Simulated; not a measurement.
# HfGaNi, r2SCAN: a self-consistent calculation at fixed positions

Program: an electronic-structure code (development build), plane waves with its own PAW datasets. The cell is a crystal's, with a point defect. It was generated, and needn't be a real material.

## Input

Lengths are in Å, energies in eV and positions fractional. Keys for the starting density, mixing and convergence are left out.

```yaml
crystal:
  lattice:
    - [0.011958, 3.053398, 3.041953]
    - [2.979186, 0.009531, 3.04438]
    - [3.011971, 3.088611, -0.023255]
  atoms:
    - { symbol: Hf, position: [0.534252, 0.516686, 0.485871] }
    - { symbol: Ga, position: [0.019163, 0.962973, 0.023227] }
    - { symbol: Ni, position: [0.761329, 0.779285, 0.721959] }
kpoints:
  mp_grid: { grid: [5, 5, 5], shift: [0.5, 0.0, 0.0] }
magnetization:
  spin_polarized: false
scf:
  occupations: { method: gaussian, width: 0.0243 }
  lower_state_search: "off"
hamiltonian:
  pseudopotentials: { kind: paw }
  xc: r2scan
basis:
  ecutwfc: 500
```

## Result

- Free energy: -25369.7401 eV per cell, -8456.5800 eV per atom (its zero depends on the PAW datasets)
- Energy extrapolated to zero smearing: -25369.7391 eV per cell
- Valence electrons: 57
- k-points at the start of the run: 63
- Spin: not polarised

Electrons near each atom are the smooth valence density's integral over a sphere (radii in Å: Hf 1.40, Ga 1.40, Ni 1.38). The spheres may overlap, only waves up to 11 Å⁻¹ are summed, and the values aren't ionic charges.

| Atom | Electrons |
|---|---|
| Hf 1 | 23.87 |
| Ga 2 | 12.17 |
| Ni 3 | 17.94 |

Long-wave Fourier components of the smooth valence density, as the integral over the cell of the density times exp(-iG·r), in electrons:

| h k l | d, Å | Re | Im |
|---|---|---|---|
| 0 0 1 | 3.541 | -11.8 | 11.3 |
| 1 1 1 | 3.506 | -9.76 | -10.5 |
| 0 1 0 | 3.490 | -6.56 | 18.6 |
| 1 0 0 | 3.487 | -7.72 | 17.4 |
| 1 0 1 | 3.066 | 12.6 | -6.09 |
| 1 1 0 | 3.055 | 12.4 | -0.99 |
| 0 1 1 | 2.989 | 12.7 | 0.61 |
| 0 1 -1 | 2.173 | 30.3 | -3.76 |
| 1 1 2 | 2.156 | 31.2 | -2.09 |
| 2 1 1 | 2.155 | 30.0 | -8.47 |
| 1 0 -1 | 2.144 | 30.5 | -6.45 |
| 1 2 1 | 2.129 | 30.0 | -5.71 |
| 1 -1 0 | 2.125 | 30.6 | -2.72 |
| 1 0 2 | 1.857 | -2.43 | -11.5 |

This state isn't known to be the ground state. Spin polarisation was switched off, and a magnetic state may lie much lower.
